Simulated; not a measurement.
# Sc2F6, a composed functional: a self-consistent calculation at fixed positions

Program: an electronic-structure code (development build), plane waves with its own PAW datasets. The cell is strained, with displaced atoms. It was generated, and needn't be a real material.

## Input

Lengths are in Å, energies in eV and positions fractional. Keys for the starting density, mixing and convergence are left out.

```yaml
crystal:
  lattice:
    - [2.432243, 4.188796, -0.079239]
    - [-2.718147, 4.353863, -0.067618]
    - [0.084352, -2.927444, 4.725462]
  atoms:
    - { symbol: Sc, position: [0.016022, 0.971732, 0.992078] }
    - { symbol: Sc, position: [0.494328, 0.510763, 0.513163] }
    - { symbol: F, position: [0.859173, 0.272382, 0.750942] }
    - { symbol: F, position: [0.615341, 0.879522, 0.714622] }
    - { symbol: F, position: [0.22791, 0.639164, 0.743477] }
    - { symbol: F, position: [0.131039, 0.702811, 0.227389] }
    - { symbol: F, position: [0.365039, 0.118937, 0.208837] }
    - { symbol: F, position: [0.769947, 0.376428, 0.256993] }
kpoints:
  mp_grid: { grid: [5, 4, 4], shift: [0.5, 0.5, 0.0] }
magnetization:
  spin_polarized: false
scf:
  occupations: { method: gaussian, width: 0.236 }
  lower_state_search: "off"
hamiltonian:
  pseudopotentials: { kind: paw }
  xc: { exchange: r2scan, correlation: pbe }
basis:
  ecutwfc: 500
```

## Result

- Free energy: -9155.3520 eV per cell, -1144.4190 eV per atom (its zero depends on the PAW datasets)
- Energy extrapolated to zero smearing: -9155.3520 eV per cell
- Valence electrons: 64
- k-points at the start of the run: 40
- Spin: not polarised

Electrons near each atom are the smooth valence density's integral over a sphere (radii in Å: Sc 1.40, F 0.96). The spheres may overlap, only waves up to 11 Å⁻¹ are summed, and the values aren't ionic charges.

| Atom | Electrons |
|---|---|
| Sc 1 | 10.60 |
| Sc 2 | 10.45 |
| F 3 | 6.80 |
| F 4 | 6.85 |
| F 5 | 6.88 |
| F 6 | 6.81 |
| F 7 | 6.85 |
| F 8 | 6.79 |

Long-wave Fourier components of the smooth valence density, as its integral over the cell times exp(-iG·r), in electrons:

| h k l | d, Å | Re | Im |
|---|---|---|---|
| 0 0 1 | 4.674 | 0.66 | 1.12 |
| 0 1 0 | 4.300 | -2.21 | 2.10 |
| 1 1 -1 | 4.118 | -0.02 | -0.94 |
| 1 0 0 | 4.069 | 1.03 | -1.25 |
| 0 1 -1 | 3.831 | 20.0 | -1.56 |
| 1 0 -1 | 3.691 | 20.1 | -2.22 |
| 1 1 0 | 3.588 | 16.9 | -0.10 |
| 0 1 1 | 2.757 | 7.08 | 0.55 |
| 1 1 -2 | 2.755 | 6.38 | -3.10 |
| 1 0 1 | 2.683 | 7.10 | -3.51 |
| 1 -1 0 | 2.571 | -6.71 | -1.01 |
| 1 2 -1 | 2.559 | -0.64 | 1.60 |
| 2 1 -1 | 2.421 | -2.13 | 1.03 |
| 0 1 -2 | 2.399 | 0.61 | 2.65 |

This state isn't known to be the ground state.
